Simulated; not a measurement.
# AuCrS2, r2SCAN: a self-consistent calculation at fixed positions

Program: an electronic-structure code (development build), plane waves with its own PAW datasets. The cell is strained, with displaced atoms. It was generated, and needn't be a real material.

## Input

Lengths are in Å, energies in eV and positions fractional. Keys for the starting density, mixing and convergence are left out.

```yaml
crystal:
  lattice:
    - [1.692092, 2.92496, 0.002851]
    - [-1.690544, 2.924066, 0.002147]
    - [-1.689613, 0.980316, 6.945683]
  atoms:
    - { symbol: Au, position: [0.75013, 0.335309, 0.50836] }
    - { symbol: Cr, position: [0.339798, 0.349399, 0.991994] }
    - { symbol: S, position: [0.948481, 0.134274, 0.80945] }
    - { symbol: S, position: [0.729997, 0.55757, 0.199748] }
kpoints:
  mp_grid: { grid: [6, 6, 3], shift: [0.5, 0.0, 0.5] }
magnetization:
  spin_polarized: true
scf:
  occupations: { method: fermi_dirac }
hamiltonian:
  pseudopotentials: { kind: paw }
  xc: r2scan
basis:
  ecutwfc: 500
```

## Result

- Free energy: -18360.0928 eV per cell, -4590.0232 eV per atom (its zero depends on the PAW datasets)
- Energy extrapolated to zero smearing: -18360.0920 eV per cell
- Valence electrons: 45
- k-points at the start of the run: 54
- Spin: collinear
- Total spin moment of the cell: about 3.0 μB

Electrons near each atom are the smooth valence density's integral over a sphere (radii in Å: Au 1.40, Cr 1.40, S 1.32). The spheres may overlap, only waves up to 11 Å⁻¹ are summed, and the values aren't ionic charges. The spin moments are the program's own, from other spheres that don't overlap.

| Atom | Electrons | Spin moment, μB |
|---|---|---|
| Au 1 | 18.22 | -0.01 |
| Cr 2 | 13.56 | 2.65 |
| S 3 | 5.89 | -0.03 |
| S 4 | 5.71 | -0.02 |

Long-wave Fourier components of the smooth valence density, as its integral over the cell times exp(-iG·r), in electrons:

| h k l | d, Å | Re | Im |
|---|---|---|---|
| 0 0 1 | 6.945 | -0.95 | 1.42 |
| 0 0 2 | 3.473 | 18.2 | -0.09 |
| 1 0 0 | 2.901 | -2.83 | 6.84 |
| 0 1 1 | 2.899 | 3.76 | 5.05 |
| 1 1 0 | 2.895 | 7.89 | -0.93 |
| 1 0 -1 | 2.819 | -5.41 | -19.7 |
| 0 1 0 | 2.818 | -11.5 | -17.7 |
| 1 1 1 | 2.817 | -13.4 | 15.6 |
| 1 0 1 | 2.554 | -2.85 | -14.5 |
| 0 1 2 | 2.553 | -8.24 | -12.8 |
| 1 1 -1 | 2.548 | -10.1 | 9.63 |
| 1 1 2 | 2.396 | 2.63 | 4.42 |
| 0 1 -1 | 2.395 | -2.36 | -0.63 |
| 1 0 -2 | 2.395 | -7.37 | 0.18 |

This state isn't known to be the ground state.
